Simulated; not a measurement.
# Sb3CuHf2, PBE: a self-consistent calculation at fixed positions

Program: an electronic-structure code (development build), plane waves with its own PAW datasets. The cell is strained, with displaced atoms. It was generated, and needn't be a real material.

## Input

Lengths are in Å, energies in eV and positions fractional. Keys for the starting density, mixing and convergence are left out.

```yaml
crystal:
  lattice:
    - [3.929712, 0.006798, 0.000293]
    - [0.006798, 3.934834, -0.000808]
    - [0.000643, -0.00177, 8.630293]
  atoms:
    - { symbol: Sb, position: [0.449988, 0.630762, 0.010841] }
    - { symbol: Cu, position: [0.945941, 0.944598, 0.004073] }
    - { symbol: Hf, position: [0.037101, 0.562357, 0.728843] }
    - { symbol: Hf, position: [0.515002, 0.990601, 0.268995] }
    - { symbol: Sb, position: [0.001433, 0.449257, 0.402643] }
    - { symbol: Sb, position: [0.513645, 0.973452, 0.624202] }
kpoints:
  mp_grid: { grid: [5, 5, 2], shift: [0.5, 0.0, 0.0] }
magnetization:
  spin_polarized: false
scf:
  occupations: { method: fermi_dirac }
  lower_state_search: "off"
hamiltonian:
  pseudopotentials: { kind: paw }
  xc: pbe
basis:
  ecutwfc: 420
```

## Result

- Free energy: -57521.3198 eV per cell, -9586.8866 eV per atom (its zero depends on the PAW datasets)
- Energy extrapolated to zero smearing: -57521.2584 eV per cell
- Valence electrons: 116
- k-points at the start of the run: 26
- Spin: not polarised

Electrons near each atom are the smooth valence density's integral over a sphere (radii in Å: Sb 1.40, Cu 1.40, Hf 1.40). The spheres may overlap, only waves up to 11 Å⁻¹ are summed, and the values aren't ionic charges.

| Atom | Electrons |
|---|---|
| Sb 1 | 13.45 |
| Cu 2 | 18.84 |
| Hf 3 | 24.02 |
| Hf 4 | 23.96 |
| Sb 5 | 13.26 |
| Sb 6 | 13.34 |

Long-wave Fourier components of the smooth valence density, as its integral over the cell times exp(-iG·r), in electrons:

| h k l | d, Å | Re | Im |
|---|---|---|---|
| 0 0 1 | 8.630 | 4.73 | 0.33 |
| 0 0 2 | 4.315 | -8.88 | -3.64 |
| 0 1 0 | 3.935 | 9.69 | 20.8 |
| 1 0 0 | 3.930 | 4.52 | 0.09 |
| 0 1 -1 | 3.581 | 17.2 | 37.1 |
| 0 1 1 | 3.580 | 0.11 | -10.9 |
| 1 0 1 | 3.577 | 9.22 | 26.8 |
| 1 0 -1 | 3.576 | -1.74 | -22.9 |
| 0 1 -2 | 2.908 | -3.10 | 11.0 |
| 0 1 2 | 2.907 | 10.3 | -4.99 |
| 1 0 2 | 2.906 | 8.01 | 13.1 |
| 1 0 -2 | 2.905 | 9.40 | -4.46 |
| 0 0 3 | 2.877 | 43.3 | -4.72 |
| 1 1 0 | 2.785 | -27.9 | 11.9 |

This state isn't known to be the ground state.
